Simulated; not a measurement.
# W2BiCuO8, PBE: a self-consistent calculation at fixed positions

Program: an electronic-structure code (development build), plane waves with its own PAW datasets. The cell is strained, with displaced atoms. It was generated, and needn't be a real material.

## Input

Lengths are in Å, energies in eV and positions fractional. Keys for the starting density, mixing and convergence are left out.

```yaml
crystal:
  lattice:
    - [6.190861, 0.174761, -0.020296]
    - [-1.984815, 5.731705, 0.036098]
    - [-0.241149, -2.111388, 4.322343]
  atoms:
    - { symbol: W, position: [0.043263, 0.609757, 0.387648] }
    - { symbol: W, position: [0.379093, 0.584004, 0.89739] }
    - { symbol: Bi, position: [0.710478, 0.095913, 0.644035] }
    - { symbol: Cu, position: [0.213584, 0.095415, 0.145717] }
    - { symbol: O, position: [0.170872, 0.790768, 0.179628] }
    - { symbol: O, position: [0.943277, 0.843544, 0.614652] }
    - { symbol: O, position: [0.80092, 0.368993, 0.109151] }
    - { symbol: O, position: [0.205288, 0.395056, 0.094474] }
    - { symbol: O, position: [0.494791, 0.372361, 0.646758] }
    - { symbol: O, position: [0.659256, 0.809373, 0.09436] }
    - { symbol: O, position: [0.057154, 0.406801, 0.617374] }
    - { symbol: O, position: [0.372304, 0.793414, 0.676192] }
kpoints:
  mp_grid: { grid: [3, 4, 4], shift: [0.5, 0.0, 0.0] }
magnetization:
  spin_polarized: false
scf:
  occupations: { method: fermi_dirac }
  lower_state_search: "off"
hamiltonian:
  pseudopotentials: { kind: paw }
  xc: pbe
basis:
  ecutwfc: 420
```

## Result

- Free energy: -44330.4491 eV per cell, -3694.2041 eV per atom (its zero depends on the PAW datasets)
- Energy extrapolated to zero smearing: -44330.4481 eV per cell
- Valence electrons: 110
- k-points at the start of the run: 26
- Spin: not polarised

Electrons near each atom are the smooth valence density's integral over a sphere (radii in Å: W 1.40, Bi 1.40, Cu 1.40, O 0.95). The spheres may overlap, only waves up to 11 Å⁻¹ are summed, and the values aren't ionic charges.

| Atom | Electrons |
|---|---|
| W 1 | 14.17 |
| W 2 | 13.82 |
| Bi 3 | 12.60 |
| Cu 4 | 18.68 |
| O 5 | 5.87 |
| O 6 | 5.81 |
| O 7 | 5.87 |
| O 8 | 5.84 |
| O 9 | 5.78 |
| O 10 | 5.76 |
| O 11 | 5.78 |
| O 12 | 5.77 |

Long-wave Fourier components of the smooth valence density, as the integral over the cell of the density times exp(-iG·r), in electrons:

| h k l | d, Å | Re | Im |
|---|---|---|---|
| 1 0 0 | 5.777 | 7.65 | -20.6 |
| 0 1 0 | 5.215 | -2.49 | 1.98 |
| 1 -1 0 | 4.814 | -5.71 | 5.06 |
| 0 1 -1 | 4.397 | 1.51 | 1.26 |
| 0 0 1 | 4.332 | 5.63 | -3.40 |
| 1 0 -1 | 3.876 | 6.04 | 2.29 |
| 1 -1 1 | 3.657 | -3.05 | -1.74 |
| 1 1 -1 | 3.360 | 17.2 | -37.2 |
| 1 1 0 | 3.327 | 1.02 | 3.97 |
| 1 0 1 | 3.163 | -21.7 | -28.8 |
| 2 -1 0 | 3.023 | -14.3 | -22.9 |
| 1 -1 -1 | 2.910 | 31.5 | 7.08 |
| 2 0 0 | 2.888 | -13.8 | -9.36 |
| 1 -2 1 | 2.849 | 17.0 | -29.3 |

This state isn't known to be the ground state.
